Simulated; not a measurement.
# H2Cl2Er2, PBE: a self-consistent calculation at fixed positions

Program: an electronic-structure code (development build), plane waves with its own PAW datasets. The cell is disordered. It was generated, and needn't be a real material.

## Input

Lengths are in Å, energies in eV and positions fractional. Keys for the starting density, mixing and convergence are left out.

```yaml
crystal:
  lattice:
    - [4.323809, 0.617623, 0.53003]
    - [0.013069, 4.856187, 0.582806]
    - [0.014599, -0.155106, 5.202073]
  atoms:
    - { symbol: H, position: [0.827249, 0.740424, 0.423323] }
    - { symbol: H, position: [0.002925, 0.722928, 0.769854] }
    - { symbol: Cl, position: [0.025544, 0.170073, 0.157827] }
    - { symbol: Cl, position: [0.812999, 0.406956, 0.792794] }
    - { symbol: Er, position: [0.369051, 0.614708, 0.204403] }
    - { symbol: Er, position: [0.39144, 0.064431, 0.662818] }
kpoints:
  mp_grid: { grid: [4, 4, 4], shift: [0.0, 0.0, 0.5] }
magnetization:
  spin_polarized: false
scf:
  occupations: { method: fermi_dirac }
  lower_state_search: "off"
hamiltonian:
  pseudopotentials: { kind: paw }
  xc: pbe
basis:
  ecutwfc: 420
```

## Result

- Free energy: -26365.1482 eV per cell, -4394.1914 eV per atom (its zero depends on the PAW datasets)
- Energy extrapolated to zero smearing: -26364.5948 eV per cell
- Valence electrons: 60
- k-points at the start of the run: 32
- Spin: not polarised

Electrons near each atom are the smooth valence density's integral over a sphere (radii in Å: H 0.66, Cl 1.28, Er 1.40). The spheres may overlap, only waves up to 11 Å⁻¹ are summed, and the values aren't ionic charges.

| Atom | Electrons |
|---|---|
| H 1 | 0.60 |
| H 2 | 0.58 |
| Cl 3 | 6.30 |
| Cl 4 | 6.36 |
| Er 5 | 19.96 |
| Er 6 | 19.97 |

Long-wave Fourier components of the smooth valence density, as its integral over the cell times exp(-iG·r), in electrons:

| h k l | d, Å | Re | Im |
|---|---|---|---|
| 0 0 1 | 5.154 | -0.67 | -0.76 |
| 0 1 0 | 4.818 | 1.01 | -0.91 |
| 1 0 0 | 4.321 | -17.2 | -19.2 |
| 0 1 1 | 3.654 | 3.48 | 22.0 |
| 1 0 1 | 3.500 | -0.68 | 0.33 |
| 1 1 0 | 3.482 | 1.99 | -9.71 |
| 0 1 -1 | 3.399 | -24.7 | -15.7 |
| 1 0 -1 | 3.150 | 11.3 | 3.03 |
| 1 1 1 | 3.090 | 18.0 | -26.7 |
| 1 -1 0 | 3.004 | -6.56 | 1.30 |
| 1 1 -1 | 2.716 | 7.56 | 24.0 |
| 1 -1 1 | 2.629 | 30.0 | 1.02 |
| 0 0 2 | 2.577 | -20.8 | -19.2 |
| 1 -1 -1 | 2.563 | -23.1 | 20.3 |

This state isn't known to be the ground state.
